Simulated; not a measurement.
# Cs2Er2Cd2Te6, r2SCAN: a self-consistent calculation at fixed positions

Program: an electronic-structure code (development build), plane waves with its own PAW datasets. The cell is a slab in vacuum. It was generated, and needn't be a real material.

## Input

Lengths are in Å, energies in eV and positions fractional. Keys for the starting density, mixing and convergence are left out.

```yaml
crystal:
  lattice:
    - [4.552291, 0.0, 0.0]
    - [-2.278678, 8.626772, 0.0]
    - [0.0, 0.0, 26.34994764]
  atoms:
    - { symbol: Cs, position: [0.717562, 0.478161, 0.67578562] }
    - { symbol: Cs, position: [0.250957, 0.506282, 0.45569668] }
    - { symbol: Er, position: [0.978051, 0.985766, 0.56415232] }
    - { symbol: Er, position: [0.005127, 0.001659, 0.34643481] }
    - { symbol: Cd, position: [0.520473, 0.078438, 0.45508814] }
    - { symbol: Cd, position: [0.436148, 0.900268, 0.67741871] }
    - { symbol: Te, position: [0.923294, 0.871358, 0.45432574] }
    - { symbol: Te, position: [0.034215, 0.111626, 0.67690988] }
    - { symbol: Te, position: [0.598652, 0.236659, 0.54785144] }
    - { symbol: Te, position: [0.379867, 0.750825, 0.32258129] }
    - { symbol: Te, position: [0.359246, 0.74512, 0.58577709] }
    - { symbol: Te, position: [0.62411, 0.241381, 0.3638737] }
kpoints:
  mp_grid: { grid: [4, 2, 1], shift: [0.5, 0.5, 0.0] }
magnetization:
  spin_polarized: false
scf:
  occupations: { method: fermi_dirac }
  lower_state_search: standard
hamiltonian:
  pseudopotentials: { kind: paw }
  xc: r2scan
efield:
  axis: 3
  dipole_correction: true
basis:
  ecutwfc: 500
```

## Result

- Free energy: -94082.5972 eV per cell, -7840.2164 eV per atom (its zero depends on the PAW datasets)
- Energy extrapolated to zero smearing: -94082.1687 eV per cell
- Valence electrons: 198
- k-points at the start of the run: 4
- Spin: not polarised

Electrons near each atom are the smooth valence density's integral over a sphere (radii in Å: Cs 1.40, Er 1.40, Cd 1.40, Te 1.40). The spheres may overlap, only waves up to 11 Å⁻¹ are summed, and the values aren't ionic charges.

| Atom | Electrons |
|---|---|
| Cs 1 | 6.67 |
| Cs 2 | 6.68 |
| Er 3 | 19.86 |
| Er 4 | 19.82 |
| Cd 5 | 18.74 |
| Cd 6 | 18.65 |
| Te 7 | 14.21 |
| Te 8 | 14.13 |
| Te 9 | 14.18 |
| Te 10 | 14.03 |
| Te 11 | 14.18 |
| Te 12 | 14.16 |

Long-wave Fourier components of the smooth valence density, as its integral over the cell times exp(-iG·r), in electrons:

| h k l | d, Å | Re | Im |
|---|---|---|---|
| 0 0 1 | 26.350 | -141 | 4.69 |
| 0 0 2 | 13.175 | 26.1 | -1.51 |
| 0 0 3 | 8.783 | 44.6 | -3.26 |
| 0 1 0 | 8.627 | 81.1 | 4.18 |
| 0 1 1 | 8.199 | -59.9 | 3.56 |
| 0 1 -1 | 8.199 | -56.9 | -1.81 |
| 0 1 2 | 7.217 | 19.8 | -9.04 |
| 0 1 -2 | 7.217 | 3.65 | -9.59 |
| 0 0 4 | 6.588 | -29.3 | -2.08 |
| 0 1 3 | 6.155 | 4.29 | 5.04 |
| 0 1 -3 | 6.155 | 31.3 | 14.9 |
| 0 0 5 | 5.270 | -20.2 | 14.8 |
| 0 1 4 | 5.236 | -4.55 | 0.49 |
| 0 1 -4 | 5.236 | -18.7 | -5.00 |

This state isn't known to be the ground state.
